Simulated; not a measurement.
# Ir4As4S4, PBE: a self-consistent calculation at fixed positions

Program: an electronic-structure code (development build), plane waves with its own PAW datasets. The cell is a known structure type with other elements put in, then strained and with its atoms displaced. It was generated, and needn't be a real material.

## Input

Lengths are in Å, energies in eV and positions fractional. Keys for the starting density, mixing and convergence are left out.

```yaml
crystal:
  lattice:
    - [5.792683, -0.000376, 0.087292]
    - [-0.000376, 5.824302, 0.007536]
    - [0.086902, 0.007509, 5.938231]
  atoms:
    - { symbol: Ir, position: [0.013154, 0.256129, 0.983157] }
    - { symbol: Ir, position: [0.976472, 0.750068, 0.525064] }
    - { symbol: Ir, position: [0.461385, 0.251524, 0.489978] }
    - { symbol: Ir, position: [0.494191, 0.714918, 0.99307] }
    - { symbol: As, position: [0.399826, 0.631356, 0.415964] }
    - { symbol: As, position: [0.606877, 0.346756, 0.881096] }
    - { symbol: As, position: [0.10076, 0.66014, 0.879182] }
    - { symbol: As, position: [0.899225, 0.340338, 0.353814] }
    - { symbol: S, position: [0.624355, 0.865229, 0.615372] }
    - { symbol: S, position: [0.388392, 0.124268, 0.115047] }
    - { symbol: S, position: [0.872759, 0.867238, 0.107658] }
    - { symbol: S, position: [0.14408, 0.122376, 0.63147] }
kpoints:
  mp_grid: { grid: [3, 3, 3], shift: [0.5, 0.0, 0.0] }
magnetization:
  spin_polarized: false
scf:
  occupations: { method: fermi_dirac }
  lower_state_search: "off"
hamiltonian:
  pseudopotentials: { kind: paw }
  xc: pbe
basis:
  ecutwfc: 420
```

## Result

- Free energy: -70777.5704 eV per cell, -5898.1309 eV per atom (its zero depends on the PAW datasets)
- Energy extrapolated to zero smearing: -70777.5614 eV per cell
- Valence electrons: 152
- k-points at the start of the run: 14
- Spin: not polarised

Electrons near each atom are the smooth valence density's integral over a sphere (radii in Å: Ir 1.40, As 1.40, S 1.32). The spheres may overlap, only waves up to 11 Å⁻¹ are summed, and the values aren't ionic charges.

| Atom | Electrons |
|---|---|
| Ir 1 | 16.26 |
| Ir 2 | 16.26 |
| Ir 3 | 16.41 |
| Ir 4 | 16.15 |
| As 5 | 14.44 |
| As 6 | 14.43 |
| As 7 | 14.60 |
| As 8 | 14.16 |
| S 9 | 5.68 |
| S 10 | 5.53 |
| S 11 | 5.48 |
| S 12 | 5.77 |

Long-wave Fourier components of the smooth valence density, as its integral over the cell times exp(-iG·r), in electrons:

| h k l | d, Å | Re | Im |
|---|---|---|---|
| 0 0 1 | 5.936 | 0.45 | 5.01 |
| 0 1 0 | 5.824 | -21.6 | -1.02 |
| 1 0 0 | 5.791 | -0.22 | -2.71 |
| 1 0 1 | 4.208 | 4.73 | 3.37 |
| 0 1 1 | 4.163 | -7.40 | -1.30 |
| 0 1 -1 | 4.152 | 4.15 | -1.85 |
| 1 -1 0 | 4.107 | -6.14 | -0.36 |
| 1 1 0 | 4.106 | 13.3 | 1.22 |
| 1 0 -1 | 4.085 | 0.69 | 0.84 |
| 1 1 1 | 3.414 | -9.76 | -18.8 |
| 1 -1 1 | 3.408 | 9.47 | 17.7 |
| 1 -1 -1 | 3.347 | -18.6 | 15.8 |
| 1 1 -1 | 3.341 | 18.2 | -21.1 |
| 0 0 2 | 2.968 | 43.2 | 29.1 |

This state isn't known to be the ground state.
